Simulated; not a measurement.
# Se2CuSc, PBE +U: a self-consistent calculation at fixed positions

Program: an electronic-structure code (development build), plane waves with its own PAW datasets. The cell is a known structure type with other elements put in, then strained and with its atoms displaced. It was generated, and needn't be a real material.

## Input

Lengths are in Å, energies in eV and positions fractional. Keys for the starting density, mixing and convergence are left out.

```yaml
crystal:
  lattice:
    - [1.979511, 3.474524, -0.022644]
    - [-1.963565, 3.465317, 0.001254]
    - [-0.039034, -0.020172, 6.41823]
  atoms:
    - { symbol: Se, position: [0.327114, 0.345545, 0.779074] }
    - { symbol: Se, position: [0.636928, 0.689968, 0.299942] }
    - { symbol: Cu, position: [0.348368, 0.309645, 0.414072] }
    - { symbol: Sc, position: [0.982766, 0.028377, 0.998328] }
kpoints:
  mp_grid: { grid: [5, 5, 3], shift: [0.5, 0.0, 0.0] }
magnetization:
  spin_polarized: true
scf:
  occupations: { method: fermi_dirac }
hamiltonian:
  pseudopotentials: { kind: paw }
  xc: pbe
  hubbard:
    projectors: all-electron-ortho-atomic
    sites: [{ species: Cu, l: d, u_eff: 6.29 }]
    double_counting: amf
basis:
  ecutwfc: 420
```

## Result

- Free energy: -19703.2713 eV per cell, -4925.8178 eV per atom (its zero depends on the PAW datasets)
- Energy extrapolated to zero smearing: -19703.2683 eV per cell
- Valence electrons: 62
- k-points at the start of the run: 38
- Spin: collinear, with every site's spin moment under 0.01 μB

Electrons near each atom are the smooth valence density's integral over a sphere (radii in Å: Se 1.40, Cu 1.40, Sc 1.40). The spheres may overlap, only waves up to 11 Å⁻¹ are summed, and the values aren't ionic charges.

| Atom | Electrons |
|---|---|
| Se 1 | 15.12 |
| Se 2 | 15.19 |
| Cu 3 | 18.69 |
| Sc 4 | 9.40 |

Eigenvalues of the Hubbard occupation matrices (spin up; spin down):

- Cu 3 3d: 0.96 0.98 0.98 0.99 0.99; 0.96 0.98 0.98 0.99 0.99

Long-wave Fourier components of the smooth valence density, as its integral over the cell times exp(-iG·r), in electrons:

| h k l | d, Å | Re | Im |
|---|---|---|---|
| 0 0 1 | 6.418 | -7.72 | -8.51 |
| 1 1 0 | 3.470 | -12.6 | 12.4 |
| 1 0 0 | 3.435 | -15.3 | -13.3 |
| 0 1 0 | 3.421 | -9.82 | -14.3 |
| 0 0 2 | 3.209 | -6.15 | 24.1 |
| 1 1 -1 | 3.060 | 26.4 | -10.2 |
| 1 0 -1 | 3.046 | 3.46 | 0.32 |
| 1 1 1 | 3.044 | 1.25 | -2.17 |
| 0 1 1 | 3.029 | 22.5 | 6.33 |
| 1 0 1 | 3.011 | 26.0 | 12.7 |
| 0 1 -1 | 3.010 | -0.74 | 5.17 |
| 1 1 -2 | 2.363 | 16.8 | 13.8 |
| 1 0 -2 | 2.361 | 2.15 | 8.97 |
| 0 1 2 | 2.349 | 18.5 | -14.1 |

This state isn't known to be the ground state.
